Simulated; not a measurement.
# Rb2O6N3, PBEsol: a self-consistent calculation at fixed positions

Program: an electronic-structure code (development build), plane waves with its own PAW datasets. The cell is a crystal's, with a point defect. It was generated, and needn't be a real material.

## Input

Lengths are in Å, energies in eV and positions fractional. Keys for the starting density, mixing and convergence are left out.

```yaml
crystal:
  lattice:
    - [5.786041, 0.088374, -0.068648]
    - [0.080795, 5.389901, -0.033468]
    - [-0.058122, -0.030994, 5.077295]
  atoms:
    - { symbol: Rb, position: [0.942616, 0.525182, 0.594178] }
    - { symbol: Rb, position: [0.465049, 0.006012, 0.392634] }
    - { symbol: O, position: [0.034088, 0.980266, 0.289489] }
    - { symbol: O, position: [0.493301, 0.526362, 0.755779] }
    - { symbol: O, position: [0.20869, 0.009303, 0.874009] }
    - { symbol: O, position: [0.825278, 0.013363, 0.876909] }
    - { symbol: O, position: [0.693103, 0.496005, 0.123758] }
    - { symbol: O, position: [0.309199, 0.479213, 0.105987] }
    - { symbol: "N", position: [0.031109, 0.020948, 0.018627] }
    - { symbol: "N", position: [0.465433, 0.49057, 0.014143] }
    - { symbol: "N", position: [0.385919, 0.31869, 0.879755] }
kpoints:
  mp_grid: { grid: [3, 4, 4], shift: [0.5, 0.5, 0.0] }
magnetization:
  spin_polarized: false
scf:
  occupations: { method: gaussian, width: 0.0889 }
  lower_state_search: "off"
hamiltonian:
  pseudopotentials: { kind: paw }
  xc: pbesol
basis:
  ecutwfc: 420
```

## Result

- Free energy: -10913.9467 eV per cell, -992.1770 eV per atom (its zero depends on the PAW datasets)
- Energy extrapolated to zero smearing: -10913.9263 eV per cell
- Valence electrons: 69
- k-points at the start of the run: 24
- Spin: not polarised

Electrons near each atom are the smooth valence density's integral over a sphere (radii in Å: Rb 1.40, O 0.95, N 1.02). The spheres may overlap, only waves up to 11 Å⁻¹ are summed, and the values aren't ionic charges.

| Atom | Electrons |
|---|---|
| Rb 1 | 7.47 |
| Rb 2 | 7.49 |
| O 3 | 5.69 |
| O 4 | 5.98 |
| O 5 | 5.90 |
| O 6 | 5.70 |
| O 7 | 5.71 |
| O 8 | 6.74 |
| N 9 | 5.90 |
| N 10 | 7.97 |
| N 11 | 5.83 |

Long-wave Fourier components of the smooth valence density, as its integral over the cell times exp(-iG·r), in electrons:

| h k l | d, Å | Re | Im |
|---|---|---|---|
| 1 0 0 | 5.783 | -3.58 | -5.19 |
| 0 1 0 | 5.388 | -1.48 | -3.97 |
| 0 0 1 | 5.076 | 15.3 | 2.21 |
| 1 1 0 | 4.003 | 11.6 | -0.23 |
| 1 -1 0 | 3.884 | 17.5 | -6.63 |
| 1 0 -1 | 3.859 | -3.55 | -3.23 |
| 1 0 1 | 3.772 | -3.91 | -4.72 |
| 0 1 -1 | 3.716 | -4.23 | -1.45 |
| 0 1 1 | 3.673 | -1.13 | -8.28 |
| 1 1 -1 | 3.181 | 17.5 | 4.29 |
| 1 1 1 | 3.106 | 13.4 | 3.23 |
| 1 -1 -1 | 3.095 | 19.9 | 0.22 |
| 1 -1 1 | 3.074 | 17.0 | 4.21 |
| 2 0 0 | 2.892 | 7.43 | 7.45 |

This state isn't known to be the ground state.
